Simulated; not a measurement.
# Fe7Mo6, r2SCAN: a self-consistent calculation at fixed positions

Program: an electronic-structure code (development build), plane waves with its own PAW datasets. The cell is disordered. It was generated, and needn't be a real material.

## Input

Lengths are in Å, energies in eV and positions fractional. Keys for the starting density, mixing and convergence are left out.

```yaml
crystal:
  lattice:
    - [6.275263, -0.074678, -0.810117]
    - [-0.712395, 6.125629, -0.183698]
    - [-0.844807, 0.87595, 4.895598]
  atoms:
    - { symbol: Fe, position: [0.642517, 0.883216, 0.89229] }
    - { symbol: Fe, position: [0.187168, 0.453116, 0.838944] }
    - { symbol: Fe, position: [0.750872, 0.433401, 0.769878] }
    - { symbol: Fe, position: [0.789376, 0.33947, 0.357568] }
    - { symbol: Fe, position: [0.014171, 0.128169, 0.23579] }
    - { symbol: Fe, position: [0.483537, 0.531932, 0.219125] }
    - { symbol: Fe, position: [0.378391, 0.215196, 0.480417] }
    - { symbol: Mo, position: [0.347464, 0.722272, 0.520817] }
    - { symbol: Mo, position: [0.486421, 0.203432, 0.98896] }
    - { symbol: Mo, position: [0.746831, 0.797527, 0.485628] }
    - { symbol: Mo, position: [0.26965, 0.828717, 0.95294] }
    - { symbol: Mo, position: [0.981327, 0.101517, 0.751064] }
    - { symbol: Mo, position: [0.959157, 0.681141, 0.175653] }
kpoints:
  mp_grid: { grid: [3, 3, 4], shift: [0.5, 0.0, 0.0] }
magnetization:
  spin_polarized: false
scf:
  occupations: { method: fermi_dirac }
  lower_state_search: "off"
hamiltonian:
  pseudopotentials: { kind: paw }
  xc: r2scan
basis:
  ecutwfc: 500
```

## Result

- Free energy: -61192.5756 eV per cell, -4707.1212 eV per atom (its zero depends on the PAW datasets)
- Energy extrapolated to zero smearing: -61192.2622 eV per cell
- Valence electrons: 196
- k-points at the start of the run: 19
- Spin: not polarised

Electrons near each atom are the smooth valence density's integral over a sphere (radii in Å: Fe 1.40, Mo 1.40). The spheres may overlap, only waves up to 11 Å⁻¹ are summed, and the values aren't ionic charges.

| Atom | Electrons |
|---|---|
| Fe 1 | 16.27 |
| Fe 2 | 16.13 |
| Fe 3 | 15.95 |
| Fe 4 | 16.38 |
| Fe 5 | 15.86 |
| Fe 6 | 16.47 |
| Fe 7 | 15.77 |
| Mo 8 | 12.95 |
| Mo 9 | 12.95 |
| Mo 10 | 12.92 |
| Mo 11 | 13.22 |
| Mo 12 | 13.04 |
| Mo 13 | 12.89 |

Long-wave Fourier components of the smooth valence density, as its integral over the cell times exp(-iG·r), in electrons:

| h k l | d, Å | Re | Im |
|---|---|---|---|
| 0 1 0 | 6.068 | -10.2 | -8.68 |
| 1 0 0 | 6.032 | -7.46 | 7.51 |
| 0 0 1 | 4.781 | 6.01 | -0.20 |
| 1 -1 0 | 4.458 | 7.63 | 5.43 |
| 1 0 -1 | 4.388 | -1.75 | -4.56 |
| 1 1 0 | 4.118 | 9.68 | -8.90 |
| 0 1 1 | 4.026 | 1.16 | 12.4 |
| 1 -1 -1 | 3.906 | 3.45 | 18.7 |
| 0 1 -1 | 3.533 | 6.15 | 3.49 |
| 1 0 1 | 3.324 | 3.94 | -8.48 |
| 1 1 -1 | 3.285 | -0.27 | 28.3 |
| 0 2 0 | 3.034 | -14.2 | 6.55 |
| 2 0 0 | 3.016 | -5.20 | 13.9 |
| 1 1 1 | 2.978 | -6.68 | -8.53 |

This state isn't known to be the ground state.
